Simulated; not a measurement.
# Hg2Cl8PdRb2, PBEsol: a self-consistent calculation at fixed positions

Program: an electronic-structure code (development build), plane waves with its own PAW datasets. The cell is strained, with displaced atoms. It was generated, and needn't be a real material.

## Input

Lengths are in Å, energies in eV and positions fractional. Keys for the starting density, mixing and convergence are left out.

```yaml
crystal:
  lattice:
    - [5.731448, 3.409125, 0.097704]
    - [5.62994, -3.238701, 0.1675]
    - [3.117439, 0.144589, -9.557618]
  atoms:
    - { symbol: Hg, position: [0.18329, 0.111767, 0.598609] }
    - { symbol: Hg, position: [0.82964, 0.877937, 0.390935] }
    - { symbol: Cl, position: [0.935607, 0.90256, 0.700679] }
    - { symbol: Cl, position: [0.098648, 0.064171, 0.313297] }
    - { symbol: Cl, position: [0.899494, 0.374342, 0.861689] }
    - { symbol: Cl, position: [0.623354, 0.115222, 0.122936] }
    - { symbol: Cl, position: [0.081464, 0.607436, 0.135532] }
    - { symbol: Cl, position: [0.336075, 0.919734, 0.878454] }
    - { symbol: Pd, position: [0.983213, 0.997491, 0.004562] }
    - { symbol: Rb, position: [0.376512, 0.349798, 0.839678] }
    - { symbol: Rb, position: [0.606837, 0.649318, 0.169111] }
    - { symbol: Cl, position: [0.375469, 0.335783, 0.4982] }
    - { symbol: Cl, position: [0.645258, 0.635552, 0.500986] }
kpoints:
  mp_grid: { grid: [3, 3, 2], shift: [0.5, 0.0, 0.0] }
magnetization:
  spin_polarized: false
scf:
  occupations: { method: fermi_dirac }
  lower_state_search: "off"
hamiltonian:
  pseudopotentials: { kind: paw }
  xc: pbesol
basis:
  ecutwfc: 420
```

## Result

- Free energy: -49175.5869 eV per cell, -3782.7375 eV per atom (its zero depends on the PAW datasets)
- Energy extrapolated to zero smearing: -49175.5865 eV per cell
- Valence electrons: 132
- k-points at the start of the run: 10
- Spin: not polarised

Electrons near each atom are the smooth valence density's integral over a sphere (radii in Å: Hg 1.40, Cl 1.28, Pd 1.40, Rb 1.40). The spheres may overlap, only waves up to 11 Å⁻¹ are summed, and the values aren't ionic charges.

| Atom | Electrons |
|---|---|
| Hg 1 | 18.49 |
| Hg 2 | 18.44 |
| Cl 3 | 6.12 |
| Cl 4 | 6.12 |
| Cl 5 | 6.17 |
| Cl 6 | 6.29 |
| Cl 7 | 6.18 |
| Cl 8 | 6.29 |
| Pd 9 | 17.44 |
| Rb 10 | 7.48 |
| Rb 11 | 7.47 |
| Cl 12 | 6.21 |
| Cl 13 | 6.17 |

Long-wave Fourier components of the smooth valence density, as its integral over the cell times exp(-iG·r), in electrons:

| h k l | d, Å | Re | Im |
|---|---|---|---|
| 0 0 1 | 9.626 | -4.18 | -1.48 |
| 1 0 0 | 5.729 | 25.6 | -0.43 |
| 0 1 0 | 5.615 | 37.0 | -0.01 |
| 1 1 1 | 5.455 | 35.5 | 3.27 |
| 1 1 0 | 5.441 | 4.83 | 1.42 |
| 1 0 1 | 5.337 | 25.8 | 2.28 |
| 0 1 1 | 5.151 | 14.7 | -0.87 |
| 0 0 2 | 4.813 | 18.7 | 0.78 |
| 0 1 -1 | 4.596 | -21.9 | -0.54 |
| 1 0 -1 | 4.592 | -17.4 | 1.69 |
| 1 1 2 | 4.264 | -7.38 | 0.33 |
| 1 1 -1 | 4.243 | 4.10 | 2.51 |
| 1 0 2 | 4.038 | -6.53 | 1.43 |
| 0 1 2 | 3.915 | 4.79 | -1.89 |

This state isn't known to be the ground state.
